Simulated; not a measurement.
# Ge4Ni8Ce2, a composed functional: a self-consistent calculation at fixed positions

Program: an electronic-structure code (development build), plane waves with its own PAW datasets. The cell is disordered. It was generated, and needn't be a real material.

## Input

Lengths are in Å, energies in eV and positions fractional. Keys for the starting density, mixing and convergence are left out.

```yaml
crystal:
  lattice:
    - [4.604149, -0.197678, -0.363922]
    - [-0.262592, 6.563896, -0.829538]
    - [-0.416853, -0.46723, 7.171525]
  atoms:
    - { symbol: Ge, position: [0.015023, 0.05856, 0.821882] }
    - { symbol: Ge, position: [0.624101, 0.640918, 0.285256] }
    - { symbol: Ge, position: [0.260934, 0.351555, 0.783495] }
    - { symbol: Ge, position: [0.303012, 0.742629, 0.47997] }
    - { symbol: Ni, position: [0.945085, 0.937639, 0.341949] }
    - { symbol: Ni, position: [0.683296, 0.522491, 0.741563] }
    - { symbol: Ni, position: [0.50519, 0.155058, 0.565931] }
    - { symbol: Ni, position: [0.327417, 0.760054, 0.80133] }
    - { symbol: Ni, position: [0.665857, 0.247951, 0.949095] }
    - { symbol: Ni, position: [0.473106, 0.953865, 0.109915] }
    - { symbol: Ni, position: [0.407577, 0.301826, 0.206788] }
    - { symbol: Ni, position: [0.86181, 0.771282, 0.590191] }
    - { symbol: Ce, position: [0.962367, 0.36475, 0.430942] }
    - { symbol: Ce, position: [0.074685, 0.602398, 0.08104] }
kpoints:
  mp_grid: { grid: [4, 3, 3], shift: [0.5, 0.5, 0.0] }
magnetization:
  spin_polarized: false
scf:
  occupations: { method: fermi_dirac }
  lower_state_search: "off"
hamiltonian:
  pseudopotentials: { kind: paw }
  xc:
    exchange: { pbe: { weight: 1.0, kappa: 1.032, mu: 0.1153 } }
    correlation: pbe
basis:
  ecutwfc: 420
```

## Result

- Free energy: -76282.6327 eV per cell, -5448.7595 eV per atom (its zero depends on the PAW datasets)
- Energy extrapolated to zero smearing: -76282.4142 eV per cell
- Valence electrons: 224
- k-points at the start of the run: 18
- Spin: not polarised

Electrons near each atom are the smooth valence density's integral over a sphere (radii in Å: Ge 1.40, Ni 1.38, Ce 1.40). The spheres may overlap, only waves up to 11 Å⁻¹ are summed, and the values aren't ionic charges.

| Atom | Electrons |
|---|---|
| Ge 1 | 13.14 |
| Ge 2 | 13.71 |
| Ge 3 | 13.60 |
| Ge 4 | 13.52 |
| Ni 5 | 17.73 |
| Ni 6 | 17.87 |
| Ni 7 | 17.52 |
| Ni 8 | 17.81 |
| Ni 9 | 17.81 |
| Ni 10 | 17.53 |
| Ni 11 | 17.78 |
| Ni 12 | 18.21 |
| Ce 13 | 9.60 |
| Ce 14 | 9.64 |

Long-wave Fourier components of the smooth valence density, as its integral over the cell times exp(-iG·r), in electrons:

| h k l | d, Å | Re | Im |
|---|---|---|---|
| 0 0 1 | 6.992 | -8.52 | 14.0 |
| 0 1 0 | 6.472 | 4.26 | 6.73 |
| 0 1 -1 | 5.304 | -3.04 | -12.0 |
| 1 0 0 | 4.559 | -28.3 | 3.51 |
| 0 1 1 | 4.339 | -0.39 | -34.7 |
| 1 0 -1 | 4.111 | -17.5 | -13.4 |
| 1 -1 0 | 3.915 | 5.58 | -25.9 |
| 1 0 1 | 3.581 | -16.5 | -1.98 |
| 1 1 0 | 3.564 | 10.7 | 15.4 |
| 1 1 -1 | 3.513 | -6.16 | -24.5 |
| 0 0 2 | 3.496 | -22.6 | 2.60 |
| 1 -1 -1 | 3.428 | -26.1 | 13.3 |
| 1 -1 1 | 3.404 | -17.9 | 0.74 |
| 0 1 -2 | 3.369 | 18.9 | -3.70 |

This state isn't known to be the ground state.
